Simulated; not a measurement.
# Mn2O6La2, PBE +U: a self-consistent calculation at fixed positions

Program: an electronic-structure code (development build), plane waves with its own PAW datasets. The cell is a known structure type with other elements put in, at an estimated volume. It was generated, and needn't be a real material.

## Input

Lengths are in Å, energies in eV and positions fractional. Keys for the starting density, mixing and convergence are left out.

```yaml
crystal:
  lattice:
    - [3.97442375, 0.0, 0.0]
    - [0.0, 3.97442375, 0.0]
    - [0.0, 0.0, 7.94884751]
  atoms:
    - { symbol: Mn, position: [0.0, 0.0, 0.0], spin: 4.0 }
    - { symbol: Mn, position: [0.0, 0.0, 0.5], spin: 4.0 }
    - { symbol: O, position: [0.5, 0.0, 0.0] }
    - { symbol: O, position: [0.5, 0.0, 0.5] }
    - { symbol: O, position: [0.0, 0.5, 0.0] }
    - { symbol: O, position: [0.0, 0.5, 0.5] }
    - { symbol: O, position: [0.0, 0.0, 0.25] }
    - { symbol: O, position: [0.0, 0.0, 0.75] }
    - { symbol: La, position: [0.5, 0.5, 0.25] }
    - { symbol: La, position: [0.5, 0.5, 0.75] }
kpoints:
  mp_grid: { grid: [5, 5, 3], shift: [0.5, 0.5, 0.0] }
magnetization:
  spin_polarized: true
scf:
  occupations: { method: fermi_dirac }
hamiltonian:
  pseudopotentials: { kind: paw }
  xc: pbe
  hubbard:
    projectors: all-electron-ortho-atomic
    sites: [{ species: Mn, l: d, u_eff: 3.9 }]
basis:
  ecutwfc: 420
```

## Result

- Free energy: -23709.5535 eV per cell, -2370.9553 eV per atom (its zero depends on the PAW datasets)
- Energy extrapolated to zero smearing: -23709.5388 eV per cell
- Valence electrons: 88
- k-points at the start of the run: 12
- Spin: collinear
- Total spin moment of the cell: about 8.0 μB

Electrons near each atom are the smooth valence density's integral over a sphere (radii in Å: Mn 1.40, O 0.95, La 1.40). The spheres may overlap, only waves up to 11 Å⁻¹ are summed, and the values aren't ionic charges. The spin moments are the program's own, from other spheres that don't overlap.

| Atom | Electrons | Spin moment, μB |
|---|---|---|
| Mn 1 | 15.11 | 3.51 |
| Mn 2 | 15.11 | 3.51 |
| O 3 | 5.68 | -0.03 |
| O 4 | 5.68 | -0.03 |
| O 5 | 5.68 | -0.03 |
| O 6 | 5.68 | -0.03 |
| O 7 | 5.68 | -0.03 |
| O 8 | 5.68 | -0.03 |
| La 9 | 8.04 | 0.02 |
| La 10 | 8.04 | 0.02 |

Long-wave Fourier components of the smooth valence density, as its integral over the cell times exp(-iG·r), in electrons:

| h k l | d, Å | Re | Im |
|---|---|---|---|
| 0 0 2 | 3.974 | 22.2 | 0.00 |
| 0 1 0 | 3.974 | 22.2 | 0.00 |
| 1 0 0 | 3.974 | 22.2 | 0.00 |
| 0 1 2 | 2.810 | 18.1 | 0.00 |
| 0 1 -2 | 2.810 | 18.1 | 0.00 |
| 1 0 2 | 2.810 | 18.1 | 0.00 |
| 1 0 -2 | 2.810 | 18.1 | 0.00 |
| 1 1 0 | 2.810 | 18.1 | 0.00 |
| 1 -1 0 | 2.810 | 18.1 | 0.00 |
| 1 1 2 | 2.295 | -9.06 | 0.00 |
| 1 1 -2 | 2.295 | -9.06 | 0.00 |
| 1 -1 2 | 2.295 | -9.06 | 0.00 |
| 1 -1 -2 | 2.295 | -9.06 | 0.00 |
| 0 0 4 | 1.987 | 35.6 | 0.00 |

This state isn't known to be the ground state.
